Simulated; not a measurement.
# Te4Be2Si2O8, PBE: a self-consistent calculation at fixed positions

Program: an electronic-structure code (development build), plane waves with its own PAW datasets. The cell is a known structure type with other elements put in, then strained and with its atoms displaced. It was generated, and needn't be a real material.

## Input

Lengths are in Å, energies in eV and positions fractional. Keys for the starting density, mixing and convergence are left out.

```yaml
crystal:
  lattice:
    - [5.214567, 0.148718, 0.036269]
    - [0.157297, 5.446658, -0.121207]
    - [0.008162, -0.15122, 6.953748]
  atoms:
    - { symbol: Te, position: [0.010565, 0.170442, 0.566285] }
    - { symbol: Te, position: [0.508115, 0.842059, 0.068573] }
    - { symbol: Te, position: [0.502109, 0.322202, 0.73439] }
    - { symbol: Te, position: [0.995413, 0.668823, 0.239793] }
    - { symbol: Be, position: [0.519116, 0.345129, 0.240899] }
    - { symbol: Be, position: [0.021509, 0.685575, 0.735269] }
    - { symbol: Si, position: [0.998917, 0.171276, 0.001131] }
    - { symbol: Si, position: [0.493353, 0.827975, 0.505205] }
    - { symbol: O, position: [0.356313, 0.14453, 0.04769] }
    - { symbol: O, position: [0.841005, 0.833533, 0.548692] }
    - { symbol: O, position: [0.42157, 0.15321, 0.453909] }
    - { symbol: O, position: [0.923079, 0.858546, 0.959683] }
    - { symbol: O, position: [0.410945, 0.65191, 0.234758] }
    - { symbol: O, position: [0.905061, 0.36189, 0.739782] }
    - { symbol: O, position: [0.838488, 0.354792, 0.211135] }
    - { symbol: O, position: [0.345804, 0.655729, 0.702262] }
kpoints:
  mp_grid: { grid: [4, 4, 3], shift: [0.5, 0.5, 0.0] }
magnetization:
  spin_polarized: false
scf:
  occupations: { method: fermi_dirac }
  lower_state_search: "off"
hamiltonian:
  pseudopotentials: { kind: paw }
  xc: pbe
basis:
  ecutwfc: 420
```

## Result

- Free energy: -33895.2507 eV per cell, -2118.4532 eV per atom (its zero depends on the PAW datasets)
- Energy extrapolated to zero smearing: -33895.1394 eV per cell
- Valence electrons: 124
- k-points at the start of the run: 24
- Spin: not polarised

Electrons near each atom are the smooth valence density's integral over a sphere (radii in Å: Te 1.40, Be 1.31, Si 1.40, O 0.95). The spheres may overlap, only waves up to 11 Å⁻¹ are summed, and the values aren't ionic charges.

| Atom | Electrons |
|---|---|
| Te 1 | 15.29 |
| Te 2 | 15.47 |
| Te 3 | 14.41 |
| Te 4 | 14.40 |
| Be 5 | 2.75 |
| Be 6 | 2.71 |
| Si 7 | 4.14 |
| Si 8 | 4.16 |
| O 9 | 5.87 |
| O 10 | 5.77 |
| O 11 | 5.75 |
| O 12 | 5.76 |
| O 13 | 6.05 |
| O 14 | 6.09 |
| O 15 | 5.82 |
| O 16 | 5.79 |

Long-wave Fourier components of the smooth valence density, as its integral over the cell times exp(-iG·r), in electrons:

| h k l | d, Å | Re | Im |
|---|---|---|---|
| 0 0 1 | 6.948 | -0.70 | -0.35 |
| 0 1 0 | 5.436 | 2.17 | -0.08 |
| 1 0 0 | 5.208 | -0.66 | 0.81 |
| 0 1 -1 | 4.377 | -21.4 | 14.8 |
| 0 1 1 | 4.192 | 24.3 | 15.0 |
| 1 0 1 | 4.188 | -11.8 | -4.77 |
| 1 0 -1 | 4.147 | -12.0 | 4.62 |
| 1 1 0 | 3.874 | -2.14 | -1.08 |
| 1 -1 0 | 3.657 | -1.23 | -1.03 |
| 0 0 2 | 3.474 | -6.82 | -26.0 |
| 1 1 -1 | 3.419 | -3.92 | -15.6 |
| 1 1 1 | 3.349 | -10.2 | 12.0 |
| 1 -1 1 | 3.287 | -10.9 | 11.2 |
| 1 -1 -1 | 3.188 | -4.97 | -14.6 |

This state isn't known to be the ground state.
